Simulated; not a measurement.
# PdF, ωPBEh: a self-consistent calculation at fixed positions

Program: an electronic-structure code (development build), plane waves with its own PAW datasets. The cell is a known structure type with other elements put in, at an estimated volume. It was generated, and needn't be a real material.

## Input

Lengths are in Å, energies in eV and positions fractional. Keys for the starting density, mixing and convergence are left out.

```yaml
crystal:
  lattice:
    - [0.0, 2.168067, 2.168067]
    - [2.168067, 0.0, 2.168067]
    - [2.168067, 2.168067, 0.0]
  atoms:
    - { symbol: Pd, position: [0.0, 0.0, 0.0] }
    - { symbol: F, position: [0.25, 0.25, 0.25] }
kpoints:
  mp_grid: { grid: [4, 4, 4], shift: [0, 0, 0] }
magnetization:
  spin_polarized: false
scf:
  occupations: { method: methfessel_paxton, width: 0.0501 }
hamiltonian:
  pseudopotentials: { kind: paw }
  xc: wpbeh
basis:
  ecutwfc: 420
```

## Result

The hybrid ran on the mesh above. Its free energy and density were then corrected to a 7×7×7 mesh, by adding the change that a PBE run showed between the two meshes.

- Free energy: -7775.0116 eV per cell, -3887.5058 eV per atom (its zero depends on the PAW datasets)
- Valence electrons: 25
- k-points at the start of the run: 8
- Spin: not polarised

Electrons near each atom are the smooth valence density's integral over a sphere (radii in Å: Pd 1.40, F 0.96). The spheres may overlap, only waves up to 11 Å⁻¹ are summed, and the values aren't ionic charges.

| Atom | Electrons |
|---|---|
| Pd 1 | 18.44 |
| F 2 | 7.10 |

Long-wave Fourier components of the smooth valence density, as its integral over the cell times exp(-iG·r), in electrons:

| h k l | d, Å | Re | Im |
|---|---|---|---|
| 0 0 1 | 2.503 | 9.96 | -4.78 |
| 0 1 0 | 2.503 | 9.96 | -4.78 |
| 1 0 0 | 2.503 | 9.96 | -4.78 |
| 1 1 1 | 2.503 | 9.96 | 4.78 |
| 0 1 1 | 2.168 | 4.08 | 0.00 |
| 1 0 1 | 2.168 | 4.08 | 0.00 |
| 1 1 0 | 2.168 | 4.08 | 0.00 |
| 0 1 -1 | 1.533 | 7.31 | 0.00 |
| 1 0 -1 | 1.533 | 7.31 | 0.00 |
| 1 1 2 | 1.533 | 7.31 | 0.00 |
| 1 2 1 | 1.533 | 7.31 | 0.00 |
| 1 -1 0 | 1.533 | 7.31 | 0.00 |
| 2 1 1 | 1.533 | 7.31 | 0.00 |
| 0 1 2 | 1.307 | 2.84 | 2.08 |

This state isn't known to be the ground state.
